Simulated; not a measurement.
# Lu2S3Rb2, r2SCAN: a self-consistent calculation at fixed positions

Program: an electronic-structure code (development build), plane waves with its own PAW datasets. The cell is a crystal's, with a point defect. It was generated, and needn't be a real material.

## Input

Lengths are in Å, energies in eV and positions fractional. Keys for the starting density, mixing and convergence are left out.

```yaml
crystal:
  lattice:
    - [5.874593, 3.392125, -0.044997]
    - [-2.019024, 3.497479, -0.045403]
    - [0.0308, -2.413872, 7.508623]
  atoms:
    - { symbol: Lu, position: [0.245046, 0.736797, 0.490688] }
    - { symbol: Lu, position: [0.759701, 0.281051, 0.511365] }
    - { symbol: S, position: [0.622746, 0.864159, 0.674968] }
    - { symbol: S, position: [0.398452, 0.179425, 0.323012] }
    - { symbol: S, position: [0.861714, 0.615405, 0.299402] }
    - { symbol: Rb, position: [0.004496, 0.026103, 0.988043] }
    - { symbol: Rb, position: [0.491712, 0.482727, 0.985678] }
kpoints:
  mp_grid: { grid: [3, 5, 3], shift: [0.0, 0.0, 0.5] }
magnetization:
  spin_polarized: false
scf:
  occupations: { method: fermi_dirac }
  lower_state_search: "off"
hamiltonian:
  pseudopotentials: { kind: paw }
  xc: r2scan
basis:
  ecutwfc: 500
```

## Result

- Free energy: -38772.0701 eV per cell, -5538.8672 eV per atom (its zero depends on the PAW datasets)
- Energy extrapolated to zero smearing: -38772.0606 eV per cell
- Valence electrons: 86
- k-points at the start of the run: 23
- Spin: not polarised

Electrons near each atom are the smooth valence density's integral over a sphere (radii in Å: Lu 1.40, S 1.32, Rb 1.40). The spheres may overlap, only waves up to 11 Å⁻¹ are summed, and the values aren't ionic charges.

| Atom | Electrons |
|---|---|
| Lu 1 | 22.73 |
| Lu 2 | 22.85 |
| S 3 | 5.49 |
| S 4 | 5.46 |
| S 5 | 5.42 |
| Rb 6 | 7.49 |
| Rb 7 | 7.49 |

Long-wave Fourier components of the smooth valence density, as its integral over the cell times exp(-iG·r), in electrons:

| h k l | d, Å | Re | Im |
|---|---|---|---|
| 0 0 1 | 7.476 | -37.4 | -3.51 |
| 1 0 0 | 6.694 | -2.36 | 3.83 |
| 1 0 -1 | 5.446 | 4.99 | 0.69 |
| 1 0 1 | 4.628 | -4.22 | -3.94 |
| 0 1 -1 | 3.921 | 5.01 | -5.51 |
| 0 1 0 | 3.876 | -4.22 | 0.62 |
| 0 0 2 | 3.738 | 40.7 | 3.18 |
| 1 0 -2 | 3.516 | -3.90 | -3.39 |
| 1 1 -1 | 3.442 | -24.1 | -1.70 |
| 1 -1 0 | 3.422 | -25.9 | -4.22 |
| 2 0 0 | 3.347 | -26.1 | 4.13 |
| 1 -1 1 | 3.327 | 36.4 | 2.80 |
| 1 1 0 | 3.290 | 35.4 | -1.92 |
| 2 0 -1 | 3.258 | 36.2 | -1.90 |

This state isn't known to be the ground state.
